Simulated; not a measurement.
# Ge2Ir2Sr, LDA with spin-orbit coupling: a self-consistent calculation at fixed positions

Program: an electronic-structure code (development build), plane waves with its own PAW datasets. The cell is a known structure type with other elements put in, at an estimated volume. It was generated, and needn't be a real material.

## Input

Lengths are in Å, energies in eV and positions fractional. Keys for the starting density, mixing and convergence are left out.

```yaml
crystal:
  lattice:
    - [0.0, 3.939944, 0.0]
    - [3.939944, 0.0, 0.0]
    - [1.969972, 1.969972, -6.276352]
  atoms:
    - { symbol: Ge, position: [0.3523, 0.3523, 0.2954] }
    - { symbol: Ge, position: [0.6477, 0.6477, 0.7046] }
    - { symbol: Ir, position: [0.75, 0.25, 0.5] }
    - { symbol: Ir, position: [0.25, 0.75, 0.5] }
    - { symbol: Sr, position: [0.0, 0.0, 0.0] }
kpoints:
  mp_grid: { grid: [5, 5, 3], shift: [0.5, 0.5, 0.0] }
magnetization:
  noncollinear: true
  spin_orbit: true
scf:
  occupations: { method: fermi_dirac }
hamiltonian:
  pseudopotentials: { kind: paw_fr }
  xc: lda
basis:
  ecutwfc: 420
```

## Result

- Free energy: -35266.9690 eV per cell, -7053.3938 eV per atom (its zero depends on the PAW datasets)
- Energy extrapolated to zero smearing: -35266.9385 eV per cell
- Valence electrons: 72
- k-points at the start of the run: 24
- Spin: spinor wavefunctions, with every site's spin moment under 0.01 μB

Electrons near each atom are the smooth valence density's integral over a sphere (radii in Å: Ge 1.40, Ir 1.40, Sr 1.40). The spheres may overlap, only waves up to 11 Å⁻¹ are summed, and the values aren't ionic charges.

| Atom | Electrons |
|---|---|
| Ge 1 | 13.80 |
| Ge 2 | 13.80 |
| Ir 3 | 16.40 |
| Ir 4 | 16.40 |
| Sr 5 | 8.02 |

Long-wave Fourier components of the smooth valence density, as its integral over the cell times exp(-iG·r), in electrons:

| h k l | d, Å | Re | Im |
|---|---|---|---|
| 0 0 1 | 6.276 | -29.0 | 0.00 |
| 0 1 0 | 3.759 | -7.24 | 0.00 |
| 0 1 1 | 3.759 | -7.24 | 0.00 |
| 1 0 0 | 3.759 | -7.24 | 0.00 |
| 1 0 1 | 3.759 | -7.24 | 0.00 |
| 0 0 2 | 3.138 | 8.72 | 0.00 |
| 0 1 2 | 2.868 | 22.0 | 0.00 |
| 0 1 -1 | 2.868 | 22.0 | 0.00 |
| 1 0 2 | 2.868 | 22.0 | 0.00 |
| 1 0 -1 | 2.868 | 22.0 | 0.00 |
| 1 1 1 | 2.786 | 4.37 | 0.00 |
| 1 -1 0 | 2.786 | 4.38 | 0.00 |
| 1 1 0 | 2.546 | 15.4 | 0.00 |
| 1 1 2 | 2.546 | 15.4 | 0.00 |

This state isn't known to be the ground state.
